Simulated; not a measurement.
# Cd6Lu2, HSE06: a self-consistent calculation at fixed positions

Program: an electronic-structure code (development build), plane waves with its own PAW datasets. The cell is strained, with displaced atoms. It was generated, and needn't be a real material.

## Input

Lengths are in Å, energies in eV and positions fractional. Keys for the starting density, mixing and convergence are left out.

```yaml
crystal:
  lattice:
    - [3.578155, 5.269581, -0.00087]
    - [3.578299, -5.269679, 0.000369]
    - [0.000335, 0.000562, -4.78103]
  atoms:
    - { symbol: Cd, position: [0.308319, 0.10997, 0.764534] }
    - { symbol: Cd, position: [0.689357, 0.878091, 0.262398] }
    - { symbol: Cd, position: [0.1192, 0.317791, 0.25398] }
    - { symbol: Cd, position: [0.886307, 0.688099, 0.752643] }
    - { symbol: Lu, position: [0.36952, 0.626011, 0.741518] }
    - { symbol: Lu, position: [0.638733, 0.368142, 0.246635] }
    - { symbol: Cd, position: [0.831609, 0.174541, 0.757616] }
    - { symbol: Cd, position: [0.179039, 0.830498, 0.251746] }
kpoints:
  mp_grid: { grid: [2, 2, 3], shift: [0, 0, 0] }
magnetization:
  spin_polarized: false
scf:
  occupations: { method: cold, width: 0.0521 }
hamiltonian:
  pseudopotentials: { kind: paw }
  xc: hse06
basis:
  ecutwfc: 420
```

## Result

The hybrid ran on the mesh above. Its free energy and density were then corrected to a 3×3×4 mesh, by adding the change that a PBE run showed between the two meshes.

- Free energy: -79015.0077 eV per cell, -9876.8760 eV per atom (its zero depends on the PAW datasets)
- Valence electrons: 170
- k-points at the start of the run: 8
- Spin: not polarised

Electrons near each atom are the smooth valence density's integral over a sphere (radii in Å: Cd 1.40, Lu 1.40). The spheres may overlap, only waves up to 11 Å⁻¹ are summed, and the values aren't ionic charges.

| Atom | Electrons |
|---|---|
| Cd 1 | 18.84 |
| Cd 2 | 18.83 |
| Cd 3 | 18.84 |
| Cd 4 | 18.84 |
| Lu 5 | 22.77 |
| Lu 6 | 22.76 |
| Cd 7 | 18.81 |
| Cd 8 | 18.82 |

Long-wave Fourier components of the smooth valence density, as its integral over the cell times exp(-iG·r), in electrons:

| h k l | d, Å | Re | Im |
|---|---|---|---|
| 0 1 0 | 5.921 | -1.39 | 0.42 |
| 1 0 0 | 5.920 | 0.49 | -0.34 |
| 1 -1 0 | 5.270 | -0.17 | 0.16 |
| 0 0 1 | 4.781 | 0.03 | -0.06 |
| 1 0 1 | 3.720 | 9.98 | 0.61 |
| 0 1 -1 | 3.720 | 9.45 | -3.30 |
| 0 1 1 | 3.720 | -7.50 | -2.62 |
| 1 0 -1 | 3.719 | -8.82 | -0.86 |
| 1 1 0 | 3.578 | 13.6 | -1.99 |
| 1 -1 1 | 3.541 | -5.87 | -2.34 |
| 1 -1 -1 | 3.541 | 5.16 | -4.89 |
| 1 -2 0 | 3.154 | -3.59 | -3.89 |
| 2 -1 0 | 3.154 | -3.17 | -0.31 |
| 0 2 0 | 2.960 | -31.9 | 1.32 |

This state isn't known to be the ground state.
